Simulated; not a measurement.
# Os2CaSi2, PBEsol +U: a self-consistent calculation at fixed positions

Program: an electronic-structure code (development build), plane waves with its own PAW datasets. The cell is a known structure type with other elements put in, then strained and with its atoms displaced. It was generated, and needn't be a real material.

## Input

Lengths are in Å, energies in eV and positions fractional. Keys for the starting density, mixing and convergence are left out.

```yaml
crystal:
  lattice:
    - [0.03712, 4.216087, 0.019069]
    - [4.273187, 0.03712, 0.054371]
    - [2.09198, 2.104448, -4.898455]
  atoms:
    - { symbol: Os, position: [0.759428, 0.192618, 0.504593] }
    - { symbol: Os, position: [0.255977, 0.765665, 0.496659] }
    - { symbol: Ca, position: [0.9378, 0.013065, 0.002378] }
    - { symbol: Si, position: [0.361127, 0.396117, 0.263722] }
    - { symbol: Si, position: [0.690916, 0.59952, 0.758137] }
kpoints:
  mp_grid: { grid: [5, 5, 4], shift: [0.0, 0.5, 0.0] }
magnetization:
  spin_polarized: false
scf:
  occupations: { method: methfessel_paxton, width: 0.0101 }
  lower_state_search: "off"
hamiltonian:
  pseudopotentials: { kind: paw }
  xc: pbesol
  hubbard:
    projectors: all-electron-ortho-atomic
    sites: [{ species: Os, l: d, u_eff: 1.1 }]
basis:
  ecutwfc: 420
```

## Result

- Free energy: -25538.1973 eV per cell, -5107.6395 eV per atom (its zero depends on the PAW datasets)
- Energy extrapolated to zero smearing: -25538.1973 eV per cell
- Valence electrons: 50
- k-points at the start of the run: 51
- Spin: not polarised

Electrons near each atom are the smooth valence density's integral over a sphere (radii in Å: Os 1.40, Ca 1.40, Si 1.40). The spheres may overlap, only waves up to 11 Å⁻¹ are summed, and the values aren't ionic charges.

| Atom | Electrons |
|---|---|
| Os 1 | 15.00 |
| Os 2 | 15.07 |
| Ca 3 | 8.54 |
| Si 4 | 3.88 |
| Si 5 | 3.90 |

Eigenvalues of the Hubbard occupation matrices (for one spin):

- Os 1 5d: 0.65 0.71 0.73 0.79 0.82
- Os 2 5d: 0.65 0.71 0.74 0.79 0.81

Long-wave Fourier components of the smooth valence density, as its integral over the cell times exp(-iG·r), in electrons:

| h k l | d, Å | Re | Im |
|---|---|---|---|
| 0 0 1 | 4.934 | -18.1 | 0.00 |
| 0 1 0 | 3.957 | 8.92 | 0.07 |
| 1 0 0 | 3.889 | 4.69 | 2.91 |
| 0 1 1 | 3.884 | 0.04 | -1.15 |
| 1 0 1 | 3.865 | 2.39 | 3.28 |
| 1 1 1 | 3.027 | -10.5 | -0.32 |
| 1 -1 0 | 2.975 | -10.4 | 5.36 |
| 0 1 -1 | 2.639 | 1.92 | -0.83 |
| 1 1 0 | 2.608 | 19.5 | 2.81 |
| 1 0 -1 | 2.604 | 5.82 | 1.81 |
| 1 0 2 | 2.582 | 6.16 | 1.43 |
| 0 1 2 | 2.575 | 8.57 | -0.34 |
| 1 -1 1 | 2.561 | 19.0 | -0.65 |
| 1 1 2 | 2.553 | 19.5 | 2.45 |

This state isn't known to be the ground state.
